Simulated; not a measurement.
# ScV2O8K3, a composed functional: a self-consistent calculation at fixed positions

Program: an electronic-structure code (development build), plane waves with its own PAW datasets. The cell is strained, with displaced atoms. It was generated, and needn't be a real material.

## Input

Lengths are in Å, energies in eV and positions fractional. Keys for the starting density, mixing and convergence are left out.

```yaml
crystal:
  lattice:
    - [5.73864192, 0.00050539, -0.00172852]
    - [-2.86888328, 4.96646172, 0.00143275]
    - [-0.00224157, 0.00085127, 7.4368647]
  atoms:
    - { symbol: Sc, position: [0.9882673, 0.98752403, 0.5043546] }
    - { symbol: V, position: [0.6747607, 0.33969328, 0.73450213] }
    - { symbol: V, position: [0.31719791, 0.64741614, 0.24820738] }
    - { symbol: O, position: [0.67231108, 0.33696384, 0.95856447] }
    - { symbol: O, position: [0.3265403, 0.69193702, 0.04531791] }
    - { symbol: O, position: [0.33724318, 0.172548, 0.66745736] }
    - { symbol: O, position: [0.81926382, 0.15093228, 0.66959059] }
    - { symbol: O, position: [0.83748418, 0.66492038, 0.66546192] }
    - { symbol: O, position: [0.17539903, 0.3301783, 0.33573593] }
    - { symbol: O, position: [0.16404314, 0.83234393, 0.33970358] }
    - { symbol: O, position: [0.65088842, 0.8271336, 0.3398357] }
    - { symbol: K, position: [0.68567072, 0.33251156, 0.30260619] }
    - { symbol: K, position: [0.34014004, 0.66944711, 0.69157475] }
    - { symbol: K, position: [0.00126917, 0.00764572, 0.00561322] }
kpoints:
  mp_grid: { grid: [4, 4, 3], shift: [0.0, 0.0, 0.5] }
magnetization:
  spin_polarized: false
scf:
  occupations: { method: fermi_dirac }
  lower_state_search: "off"
hamiltonian:
  pseudopotentials: { kind: paw }
  xc: { exchange: r2scan, correlation: pbesol }
basis:
  ecutwfc: 500
```

## Result

- Free energy: -17199.8405 eV per cell, -1228.5600 eV per atom (its zero depends on the PAW datasets)
- Energy extrapolated to zero smearing: -17199.8405 eV per cell
- Valence electrons: 112
- k-points at the start of the run: 26
- Spin: not polarised

Electrons near each atom are the smooth valence density's integral over a sphere (radii in Å: Sc 1.40, V 1.40, O 0.95, K 1.40). The spheres may overlap, only waves up to 11 Å⁻¹ are summed, and the values aren't ionic charges.

| Atom | Electrons |
|---|---|
| Sc 1 | 10.09 |
| V 2 | 14.87 |
| V 3 | 15.10 |
| O 4 | 5.73 |
| O 5 | 5.91 |
| O 6 | 5.77 |
| O 7 | 5.80 |
| O 8 | 5.84 |
| O 9 | 5.81 |
| O 10 | 5.75 |
| O 11 | 5.76 |
| K 12 | 7.88 |
| K 13 | 7.88 |
| K 14 | 7.81 |

Long-wave Fourier components of the smooth valence density, as its integral over the cell times exp(-iG·r), in electrons:

| h k l | d, Å | Re | Im |
|---|---|---|---|
| 0 0 1 | 7.437 | -14.9 | 0.00 |
| 1 0 0 | 4.969 | -0.89 | 0.68 |
| 1 -1 0 | 4.969 | -3.47 | 0.17 |
| 0 1 0 | 4.967 | -2.50 | 0.57 |
| 1 -1 -1 | 4.133 | -24.3 | -0.40 |
| 1 0 -1 | 4.133 | 12.1 | -0.25 |
| 1 0 1 | 4.131 | -23.7 | -2.31 |
| 0 1 1 | 4.131 | 9.90 | 0.57 |
| 1 -1 1 | 4.130 | 9.63 | 0.95 |
| 0 1 -1 | 4.130 | -21.9 | -1.39 |
| 0 0 2 | 3.718 | -20.2 | -2.73 |
| 1 -1 -2 | 2.978 | 15.5 | -1.21 |
| 1 0 -2 | 2.978 | 17.5 | -0.38 |
| 0 1 2 | 2.977 | 20.2 | 1.43 |

This state isn't known to be the ground state.
